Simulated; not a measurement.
# Cd2Cr2F12, a composed functional: a self-consistent calculation at fixed positions

Program: an electronic-structure code (development build), plane waves with its own PAW datasets. The cell is a slab in vacuum. It was generated, and needn't be a real material.

## Input

Lengths are in Å, energies in eV and positions fractional. Keys for the starting density, mixing and convergence are left out.

```yaml
crystal:
  lattice:
    - [5.114954, 0.0, 0.0]
    - [2.556212, -4.455551, 0.0]
    - [0.0, 0.0, 17.786203]
  atoms:
    - { symbol: Cd, position: [0.466994, 0.426404, 0.031919] }
    - { symbol: Cd, position: [0.163224, 0.066679, 0.300237] }
    - { symbol: Cr, position: [0.80476, 0.754726, 0.168373] }
    - { symbol: Cr, position: [0.492261, 0.410505, 0.430264] }
    - { symbol: F, position: [0.497686, 0.066429, 0.11269] }
    - { symbol: F, position: [0.181181, 0.703981, 0.367639] }
    - { symbol: F, position: [0.075674, 0.775336, 0.10443] }
    - { symbol: F, position: [0.803138, 0.405529, 0.370199] }
    - { symbol: F, position: [0.795929, 0.466444, 0.112156] }
    - { symbol: F, position: [0.469267, 0.146715, 0.368093] }
    - { symbol: F, position: [0.100451, 0.466362, 0.22516] }
    - { symbol: F, position: [0.78526, 0.109667, 0.483285] }
    - { symbol: F, position: [0.498219, 0.76789, 0.220679] }
    - { symbol: F, position: [0.18813, 0.411215, 0.484906] }
    - { symbol: F, position: [0.814479, 0.045149, 0.225919] }
    - { symbol: F, position: [0.455336, 0.712198, 0.48734] }
kpoints:
  mp_grid: { grid: [4, 4, 1], shift: [0.0, 0.0, 0.0] }
magnetization:
  spin_polarized: false
scf:
  occupations: { method: fermi_dirac }
  lower_state_search: "off"
hamiltonian:
  pseudopotentials: { kind: paw }
  xc: { exchange: r2scan, correlation: pbe }
basis:
  ecutwfc: 500
```

## Result

- Free energy: -33018.2293 eV per cell, -2063.6393 eV per atom (its zero depends on the PAW datasets)
- Energy extrapolated to zero smearing: -33017.9101 eV per cell
- Valence electrons: 152
- k-points at the start of the run: 10
- Spin: not polarised

Electrons near each atom are the smooth valence density's integral over a sphere (radii in Å: Cd 1.40, Cr 1.40, F 0.96). The spheres may overlap, only waves up to 11 Å⁻¹ are summed, and the values aren't ionic charges.

| Atom | Electrons |
|---|---|
| Cd 1 | 18.43 |
| Cd 2 | 18.59 |
| Cr 3 | 15.25 |
| Cr 4 | 15.04 |
| F 5 | 6.74 |
| F 6 | 6.74 |
| F 7 | 6.75 |
| F 8 | 6.74 |
| F 9 | 6.76 |
| F 10 | 6.77 |
| F 11 | 6.75 |
| F 12 | 6.66 |
| F 13 | 6.78 |
| F 14 | 6.65 |
| F 15 | 6.75 |
| F 16 | 6.66 |

Long-wave Fourier components of the smooth valence density, as its integral over the cell times exp(-iG·r), in electrons:

| h k l | d, Å | Re | Im |
|---|---|---|---|
| 0 0 1 | 17.786 | -8.15 | -91.6 |
| 0 0 2 | 8.893 | 6.68 | -0.11 |
| 0 0 3 | 5.929 | -8.77 | -28.6 |
| 0 1 0 | 4.456 | -12.7 | -6.82 |
| 0 0 4 | 4.447 | 5.39 | 1.73 |
| 1 0 0 | 4.437 | -16.0 | -4.66 |
| 1 1 0 | 4.436 | 13.1 | 11.1 |
| 0 1 1 | 4.322 | -3.67 | 5.16 |
| 0 1 -1 | 4.322 | -7.17 | 17.1 |
| 1 0 1 | 4.305 | -3.89 | 7.07 |
| 1 0 -1 | 4.305 | -0.46 | 15.0 |
| 1 1 1 | 4.304 | -10.6 | 11.9 |
| 1 1 -1 | 4.304 | -4.39 | 5.31 |
| 0 1 2 | 3.984 | -11.6 | -10.6 |

This state isn't known to be the ground state.
